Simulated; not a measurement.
# Si2SrPd2, a composed functional: a self-consistent calculation at fixed positions

Program: an electronic-structure code (development build), plane waves with its own PAW datasets. The cell is strained, with displaced atoms. It was generated, and needn't be a real material.

## Input

Lengths are in Å, energies in eV and positions fractional. Keys for the starting density, mixing and convergence are left out.

```yaml
crystal:
  lattice:
    - [3.2e-05, 4.319613, 0.000851]
    - [4.319376, 3.2e-05, 0.000434]
    - [2.159206, 2.158847, -4.94766]
  atoms:
    - { symbol: Si, position: [0.386754, 0.391021, 0.276514] }
    - { symbol: Si, position: [0.658854, 0.593919, 0.700032] }
    - { symbol: Sr, position: [0.12027, 0.077544, 0.954911] }
    - { symbol: Pd, position: [0.746034, 0.241058, 0.454912] }
    - { symbol: Pd, position: [0.229125, 0.776096, 0.495271] }
kpoints:
  mp_grid: { grid: [3, 3, 2], shift: [0, 0, 0] }
magnetization:
  spin_polarized: false
scf:
  occupations: { method: fermi_dirac }
hamiltonian:
  pseudopotentials: { kind: paw }
  xc:
    exchange: pbe
    correlation: pbe
    exx: { coeff: 0.457, omega: 0.307 }
basis:
  ecutwfc: 420
```

## Result

The hybrid ran on the mesh above. Its free energy and density were then corrected to a 5×5×4 mesh, by adding the change that a PBE run showed between the two meshes.

- Free energy: -18779.7798 eV per cell, -3755.9560 eV per atom (its zero depends on the PAW datasets)
- Valence electrons: 54
- k-points at the start of the run: 10
- Spin: not polarised

Electrons near each atom are the smooth valence density's integral over a sphere (radii in Å: Si 1.40, Sr 1.40, Pd 1.40). The spheres may overlap, only waves up to 11 Å⁻¹ are summed, and the values aren't ionic charges.

| Atom | Electrons |
|---|---|
| Si 1 | 3.73 |
| Si 2 | 3.57 |
| Sr 3 | 8.14 |
| Pd 4 | 17.77 |
| Pd 5 | 17.72 |

Long-wave Fourier components of the smooth valence density, as its integral over the cell times exp(-iG·r), in electrons:

| h k l | d, Å | Re | Im |
|---|---|---|---|
| 0 0 1 | 4.948 | -24.1 | -2.78 |
| 1 0 0 | 3.959 | 3.42 | -3.75 |
| 0 1 0 | 3.959 | 5.35 | -3.19 |
| 0 1 1 | 3.958 | -2.01 | -2.12 |
| 1 0 1 | 3.958 | 5.26 | -2.19 |
| 1 1 1 | 3.054 | -18.2 | -8.13 |
| 1 -1 0 | 3.054 | -16.6 | -4.83 |
| 1 0 -1 | 2.622 | -0.68 | -3.26 |
| 0 1 -1 | 2.622 | 4.05 | -2.75 |
| 0 1 2 | 2.622 | 12.2 | 2.42 |
| 1 0 2 | 2.621 | 1.12 | -2.35 |
| 1 1 0 | 2.600 | 21.9 | -2.99 |
| 1 -1 -1 | 2.599 | 22.5 | -2.28 |
| 1 -1 1 | 2.599 | 23.5 | 5.98 |

This state isn't known to be the ground state.
